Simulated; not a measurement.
# Ho4Ni8, PBE: a self-consistent calculation at fixed positions

Program: an electronic-structure code (development build), plane waves with its own PAW datasets. The cell is disordered. It was generated, and needn't be a real material.

## Input

Lengths are in Å, energies in eV and positions fractional. Keys for the starting density, mixing and convergence are left out.

```yaml
crystal:
  lattice:
    - [5.45086, 0.578046, -0.908176]
    - [-3.247916, 5.654942, -1.000163]
    - [0.622101, 0.126791, 6.129865]
  atoms:
    - { symbol: Ho, position: [0.534803, 0.712934, 0.419784] }
    - { symbol: Ho, position: [0.253036, 0.186797, 0.619102] }
    - { symbol: Ho, position: [0.811216, 0.537055, 0.864834] }
    - { symbol: Ho, position: [0.974205, 0.445852, 0.407416] }
    - { symbol: Ni, position: [0.69861, 0.032344, 0.200524] }
    - { symbol: Ni, position: [0.974816, 0.836592, 0.250022] }
    - { symbol: Ni, position: [0.287509, 0.93954, 0.029352] }
    - { symbol: Ni, position: [0.522392, 0.345312, 0.15771] }
    - { symbol: Ni, position: [0.708797, 0.135365, 0.620212] }
    - { symbol: Ni, position: [0.276656, 0.534726, 0.002097] }
    - { symbol: Ni, position: [0.56329, 0.809009, 0.855979] }
    - { symbol: Ni, position: [0.985358, 0.081332, 0.953079] }
kpoints:
  mp_grid: { grid: [4, 3, 3], shift: [0.0, 0.5, 0.0] }
magnetization:
  spin_polarized: false
scf:
  occupations: { method: fermi_dirac }
  lower_state_search: "off"
hamiltonian:
  pseudopotentials: { kind: paw }
  xc: pbe
basis:
  ecutwfc: 420
```

## Result

- Free energy: -91984.0542 eV per cell, -7665.3379 eV per atom (its zero depends on the PAW datasets)
- Energy extrapolated to zero smearing: -91982.6023 eV per cell
- Valence electrons: 228
- k-points at the start of the run: 19
- Spin: not polarised

Electrons near each atom are the smooth valence density's integral over a sphere (radii in Å: Ho 1.40, Ni 1.38). The spheres may overlap, only waves up to 11 Å⁻¹ are summed, and the values aren't ionic charges.

| Atom | Electrons |
|---|---|
| Ho 1 | 19.30 |
| Ho 2 | 19.04 |
| Ho 3 | 19.22 |
| Ho 4 | 19.22 |
| Ni 5 | 18.01 |
| Ni 6 | 17.74 |
| Ni 7 | 17.88 |
| Ni 8 | 17.64 |
| Ni 9 | 17.71 |
| Ni 10 | 17.67 |
| Ni 11 | 17.93 |
| Ni 12 | 17.74 |

Long-wave Fourier components of the smooth valence density, as its integral over the cell times exp(-iG·r), in electrons:

| h k l | d, Å | Re | Im |
|---|---|---|---|
| 0 0 1 | 5.998 | 28.6 | -13.1 |
| 0 1 0 | 5.980 | 14.0 | 0.81 |
| 1 0 0 | 5.112 | -8.20 | 17.4 |
| 1 -1 0 | 4.946 | 2.34 | 17.1 |
| 0 1 -1 | 4.800 | -3.17 | 15.5 |
| 1 0 -1 | 4.194 | -5.23 | -10.3 |
| 1 -1 1 | 3.907 | 1.77 | -6.90 |
| 0 1 1 | 3.832 | 19.6 | 15.3 |
| 1 -1 -1 | 3.731 | 15.9 | -9.25 |
| 1 0 1 | 3.645 | 0.25 | -16.6 |
| 1 1 0 | 3.304 | -2.41 | -5.80 |
| 1 1 -1 | 3.197 | -8.96 | 22.4 |
| 1 -2 0 | 3.171 | 23.7 | 7.90 |
| 0 0 2 | 2.999 | 16.8 | 5.51 |

This state isn't known to be the ground state.
